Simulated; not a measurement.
# Li4Er4O8, a composed functional: a self-consistent calculation at fixed positions

Program: an electronic-structure code (development build), plane waves with its own PAW datasets. The cell is a known structure type with other elements put in, at an estimated volume. It was generated, and needn't be a real material.

## Input

Lengths are in Å, energies in eV and positions fractional. Keys for the starting density, mixing and convergence are left out.

```yaml
crystal:
  lattice:
    - [6.120663, 0.0, 0.0]
    - [0.0, 6.076346, 0.0]
    - [-3.028758, 0.0, 5.414881]
  atoms:
    - { symbol: Li, position: [0.25, 0.625, 0.0] }
    - { symbol: Li, position: [0.75, 0.125, 0.5] }
    - { symbol: Li, position: [0.75, 0.375, 0.0] }
    - { symbol: Li, position: [0.25, 0.875, 0.5] }
    - { symbol: Er, position: [0.25, 0.125, 0.0] }
    - { symbol: Er, position: [0.75, 0.625, 0.5] }
    - { symbol: Er, position: [0.75, 0.875, 0.0] }
    - { symbol: Er, position: [0.25, 0.375, 0.5] }
    - { symbol: O, position: [0.0, 0.15, 0.2] }
    - { symbol: O, position: [0.0, 0.65, 0.3] }
    - { symbol: O, position: [0.0, 0.85, 0.8] }
    - { symbol: O, position: [0.0, 0.35, 0.7] }
    - { symbol: O, position: [0.45, 0.1, 0.75] }
    - { symbol: O, position: [0.55, 0.6, 0.75] }
    - { symbol: O, position: [0.55, 0.9, 0.25] }
    - { symbol: O, position: [0.45, 0.4, 0.25] }
kpoints:
  mp_grid: { grid: [4, 3, 4], shift: [0.5, 0.5, 0.0] }
magnetization:
  spin_polarized: false
scf:
  occupations: { method: gaussian, width: 0.1582 }
  lower_state_search: standard
hamiltonian:
  pseudopotentials: { kind: paw }
  xc: { exchange: r2scan, correlation: pbesol }
basis:
  ecutwfc: 500
```

## Result

- Free energy: -53838.9456 eV per cell, -3364.9341 eV per atom (its zero depends on the PAW datasets)
- Energy extrapolated to zero smearing: -53838.7377 eV per cell
- Valence electrons: 148
- k-points at the start of the run: 16
- Spin: not polarised

Electrons near each atom are the smooth valence density's integral over a sphere (radii in Å: Li 1.40, Er 1.40, O 0.95). The spheres may overlap, only waves up to 11 Å⁻¹ are summed, and the values aren't ionic charges.

| Atom | Electrons |
|---|---|
| Li 1 | 3.09 |
| Li 2 | 3.09 |
| Li 3 | 3.09 |
| Li 4 | 3.09 |
| Er 5 | 20.15 |
| Er 6 | 20.15 |
| Er 7 | 20.15 |
| Er 8 | 20.15 |
| O 9 | 5.75 |
| O 10 | 5.75 |
| O 11 | 5.75 |
| O 12 | 5.75 |
| O 13 | 5.75 |
| O 14 | 5.75 |
| O 15 | 5.75 |
| O 16 | 5.75 |

Long-wave Fourier components of the smooth valence density, as the integral over the cell of the density times exp(-iG·r), in electrons:

| h k l | d, Å | Re | Im |
|---|---|---|---|
| 1 0 0 | 5.342 | 1.17 | 0.00 |
| 0 1 1 | 4.043 | 45.7 | 0.00 |
| 0 1 -1 | 4.043 | 45.7 | 0.00 |
| 1 1 0 | 4.012 | -45.6 | 0.00 |
| 1 -1 0 | 4.012 | 45.6 | 0.00 |
| 1 1 -1 | 4.001 | -1.50 | 0.00 |
| 1 -1 -1 | 4.001 | -1.50 | 0.00 |
| 1 0 -2 | 3.102 | 2.77 | 0.00 |
| 1 1 1 | 2.774 | 7.60 | 0.00 |
| 1 -1 1 | 2.774 | 7.60 | 0.00 |
| 1 1 -2 | 2.762 | -22.2 | 0.00 |
| 1 -1 -2 | 2.762 | 22.2 | 0.00 |
| 2 1 -1 | 2.733 | -22.1 | 0.00 |
| 2 -1 -1 | 2.733 | -22.1 | 0.00 |

This state isn't known to be the ground state. Spin polarisation was switched off, and a magnetic state may lie much lower.
